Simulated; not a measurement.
# Eu2C4Al4, r2SCAN: a self-consistent calculation at fixed positions

Program: an electronic-structure code (development build), plane waves with its own PAW datasets. The cell is a known structure type with other elements put in, at an estimated volume. It was generated, and needn't be a real material.

## Input

Lengths are in Å, energies in eV and positions fractional. Keys for the starting density, mixing and convergence are left out.

```yaml
crystal:
  lattice:
    - [1.93564449, 3.35263328, 0.0]
    - [-3.87128897, 6.70526656, 0.0]
    - [0.0, 0.0, 6.72468709]
  atoms:
    - { symbol: Eu, position: [0.0, 0.0, 0.0] }
    - { symbol: Eu, position: [0.0, 0.5, 0.0] }
    - { symbol: C, position: [0.33333, 0.16667, 0.2684] }
    - { symbol: C, position: [0.33333, 0.66667, 0.2684] }
    - { symbol: C, position: [0.66667, 0.33333, 0.7316] }
    - { symbol: C, position: [0.66667, 0.83333, 0.7316] }
    - { symbol: Al, position: [0.33333, 0.16667, 0.6383] }
    - { symbol: Al, position: [0.33333, 0.66667, 0.6383] }
    - { symbol: Al, position: [0.66667, 0.33333, 0.3617] }
    - { symbol: Al, position: [0.66667, 0.83333, 0.3617] }
kpoints:
  mp_grid: { grid: [5, 3, 3], shift: [0.5, 0.0, 0.0] }
magnetization:
  spin_polarized: true
scf:
  occupations: { method: fermi_dirac }
hamiltonian:
  pseudopotentials: { kind: paw }
  xc: r2scan
basis:
  ecutwfc: 500
```

## Result

- Free energy: -20727.8250 eV per cell, -2072.7825 eV per atom (its zero depends on the PAW datasets)
- Energy extrapolated to zero smearing: -20727.7668 eV per cell
- Valence electrons: 62
- k-points at the start of the run: 23
- Spin: collinear
- Total spin moment of the cell: about 13.9 μB

Electrons near each atom are the smooth valence density's integral over a sphere (radii in Å: Eu 1.40, C 1.06, Al 1.40). The spheres may overlap, only waves up to 11 Å⁻¹ are summed, and the values aren't ionic charges. The spin moments are the program's own, from other spheres that don't overlap.

| Atom | Electrons | Spin moment, μB |
|---|---|---|
| Eu 1 | 14.80 | 6.72 |
| Eu 2 | 14.80 | 6.72 |
| C 3 | 3.50 | -0.05 |
| C 4 | 3.50 | -0.05 |
| C 5 | 3.50 | -0.05 |
| C 6 | 3.50 | -0.05 |
| Al 7 | 1.98 | 0.01 |
| Al 8 | 1.98 | 0.01 |
| Al 9 | 1.98 | 0.01 |
| Al 10 | 1.98 | 0.01 |

Long-wave Fourier components of the smooth valence density, as its integral over the cell times exp(-iG·r), in electrons:

| h k l | d, Å | Re | Im |
|---|---|---|---|
| 0 0 1 | 6.725 | 22.4 | 0.00 |
| 0 0 2 | 3.362 | 10.2 | 0.00 |
| 0 2 0 | 3.353 | 14.5 | 0.00 |
| 1 2 0 | 3.353 | 14.5 | 0.00 |
| 1 0 0 | 3.353 | 14.5 | 0.00 |
| 0 2 1 | 3.000 | 13.5 | 0.00 |
| 0 2 -1 | 3.000 | 27.8 | 0.00 |
| 1 2 1 | 3.000 | 27.8 | 0.00 |
| 1 2 -1 | 3.000 | 13.5 | 0.00 |
| 1 0 1 | 3.000 | 13.5 | 0.00 |
| 1 0 -1 | 3.000 | 27.8 | 0.00 |
| 0 2 2 | 2.374 | 19.7 | 0.00 |
| 0 2 -2 | 2.374 | 17.5 | 0.00 |
| 1 2 2 | 2.374 | 17.5 | 0.00 |

This state isn't known to be the ground state.
